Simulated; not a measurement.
# Ba2F2Zn2Si2, PBEsol: a self-consistent calculation at fixed positions

Program: an electronic-structure code (development build), plane waves with its own PAW datasets. The cell is a known structure type with other elements put in, at an estimated volume, with no exact symmetry. It was generated, and needn't be a real material.

## Input

Lengths are in Å, energies in eV and positions fractional. Keys for the starting density, mixing and convergence are left out.

```yaml
crystal:
  lattice:
    - [4.07286132, 0.01641728, -0.05134559]
    - [0.01641728, 4.07042081, -0.00501041]
    - [-0.11312953, -0.01103888, 9.22348259]
  atoms:
    - { symbol: Ba, position: [0.746986, 0.72009, 0.348428] }
    - { symbol: Ba, position: [0.291585, 0.252333, 0.634594] }
    - { symbol: F, position: [0.175802, 0.746146, 0.527032] }
    - { symbol: F, position: [0.752031, 0.257447, 0.507397] }
    - { symbol: Zn, position: [0.283338, 0.710171, 0.991739] }
    - { symbol: Zn, position: [0.706544, 0.244057, 0.020269] }
    - { symbol: Si, position: [0.259449, 0.264852, 0.181433] }
    - { symbol: Si, position: [0.722565, 0.724149, 0.835731] }
kpoints:
  mp_grid: { grid: [5, 5, 2], shift: [0.5, 0.5, 0.5] }
magnetization:
  spin_polarized: false
scf:
  occupations: { method: fermi_dirac }
  lower_state_search: "off"
hamiltonian:
  pseudopotentials: { kind: paw }
  xc: pbesol
basis:
  ecutwfc: 420
```

## Result

- Free energy: -21135.7828 eV per cell, -2641.9728 eV per atom (its zero depends on the PAW datasets)
- Energy extrapolated to zero smearing: -21135.7364 eV per cell
- Valence electrons: 66
- k-points at the start of the run: 25
- Spin: not polarised

Electrons near each atom are the smooth valence density's integral over a sphere (radii in Å: Ba 1.40, F 0.96, Zn 1.40, Si 1.40). The spheres may overlap, only waves up to 11 Å⁻¹ are summed, and the values aren't ionic charges.

| Atom | Electrons |
|---|---|
| Ba 1 | 7.49 |
| Ba 2 | 7.60 |
| F 3 | 6.78 |
| F 4 | 6.78 |
| Zn 5 | 11.40 |
| Zn 6 | 11.38 |
| Si 7 | 3.25 |
| Si 8 | 3.21 |

Long-wave Fourier components of the smooth valence density, as its integral over the cell times exp(-iG·r), in electrons:

| h k l | d, Å | Re | Im |
|---|---|---|---|
| 0 0 1 | 9.221 | 1.71 | -0.14 |
| 0 0 2 | 4.611 | 26.6 | -4.26 |
| 1 0 0 | 4.072 | -3.76 | 0.60 |
| 0 1 0 | 4.070 | -4.10 | -0.47 |
| 1 0 -1 | 3.760 | -13.2 | -0.06 |
| 0 1 -1 | 3.727 | -3.17 | 0.10 |
| 0 1 1 | 3.721 | 0.76 | 0.87 |
| 1 0 1 | 3.691 | -0.02 | -0.77 |
| 1 0 -2 | 3.090 | 5.69 | -0.34 |
| 0 0 3 | 3.074 | 10.2 | 3.05 |
| 0 1 -2 | 3.055 | 8.50 | 0.05 |
| 0 1 2 | 3.048 | -12.1 | -1.70 |
| 1 0 2 | 3.015 | -7.82 | 0.25 |
| 1 1 0 | 2.890 | 18.1 | 5.13 |

This state isn't known to be the ground state.
